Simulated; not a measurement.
# Cs2Bi2Tm2S6, PBEsol: a self-consistent calculation at fixed positions

Program: an electronic-structure code (development build), plane waves with its own PAW datasets. The cell is a known structure type with other elements put in, then strained and with its atoms displaced. It was generated, and needn't be a real material.

## Input

Lengths are in Å, energies in eV and positions fractional. Keys for the starting density, mixing and convergence are left out.

```yaml
crystal:
  lattice:
    - [4.122942, 0.011738, 0.009522]
    - [2.039025, -7.879631, 0.022224]
    - [-0.024507, 0.023502, -10.659835]
  atoms:
    - { symbol: Cs, position: [0.734898, 0.505083, 0.746245] }
    - { symbol: Cs, position: [0.279151, 0.466744, 0.243586] }
    - { symbol: Bi, position: [0.470425, 0.067216, 0.752941] }
    - { symbol: Bi, position: [0.525675, 0.930981, 0.242876] }
    - { symbol: Tm, position: [0.992605, 0.008051, 0.998702] }
    - { symbol: Tm, position: [0.00541, 0.99655, 0.496434] }
    - { symbol: S, position: [0.061576, 0.889495, 0.753875] }
    - { symbol: S, position: [0.966472, 0.111798, 0.247281] }
    - { symbol: S, position: [0.396054, 0.226484, 0.94064] }
    - { symbol: S, position: [0.615393, 0.773286, 0.437143] }
    - { symbol: S, position: [0.612437, 0.77624, 0.061713] }
    - { symbol: S, position: [0.387904, 0.226789, 0.553583] }
kpoints:
  mp_grid: { grid: [5, 3, 2], shift: [0.5, 0.5, 0.5] }
magnetization:
  spin_polarized: false
scf:
  occupations: { method: fermi_dirac }
  lower_state_search: "off"
hamiltonian:
  pseudopotentials: { kind: paw }
  xc: pbesol
basis:
  ecutwfc: 420
```

## Result

- Free energy: -66565.9051 eV per cell, -5547.1588 eV per atom (its zero depends on the PAW datasets)
- Energy extrapolated to zero smearing: -66565.5515 eV per cell
- Valence electrons: 130
- k-points at the start of the run: 15
- Spin: not polarised

Electrons near each atom are the smooth valence density's integral over a sphere (radii in Å: Cs 1.40, Bi 1.40, Tm 1.40, S 1.32). The spheres may overlap, only waves up to 11 Å⁻¹ are summed, and the values aren't ionic charges.

| Atom | Electrons |
|---|---|
| Cs 1 | 6.67 |
| Cs 2 | 6.69 |
| Bi 3 | 13.13 |
| Bi 4 | 13.22 |
| Tm 5 | 20.99 |
| Tm 6 | 20.94 |
| S 7 | 5.48 |
| S 8 | 5.51 |
| S 9 | 5.45 |
| S 10 | 5.39 |
| S 11 | 5.48 |
| S 12 | 5.36 |

Long-wave Fourier components of the smooth valence density, as its integral over the cell times exp(-iG·r), in electrons:

| h k l | d, Å | Re | Im |
|---|---|---|---|
| 0 0 1 | 10.660 | 1.17 | -0.70 |
| 0 1 0 | 7.885 | 63.9 | -1.85 |
| 0 1 -1 | 6.353 | -8.80 | -0.88 |
| 0 1 1 | 6.326 | 10.5 | -1.75 |
| 0 0 2 | 5.330 | 8.70 | 0.21 |
| 0 1 -2 | 4.425 | 23.3 | -1.44 |
| 0 1 2 | 4.407 | 24.1 | 1.22 |
| 1 0 0 | 3.994 | 10.4 | -0.38 |
| 1 1 0 | 3.983 | 12.3 | -1.01 |
| 0 2 0 | 3.943 | 44.5 | 0.76 |
| 1 0 -1 | 3.744 | -0.86 | 1.21 |
| 1 1 -1 | 3.738 | 2.24 | -0.14 |
| 1 0 1 | 3.736 | -0.28 | 1.37 |
| 1 1 1 | 3.724 | -2.78 | 1.01 |

This state isn't known to be the ground state.
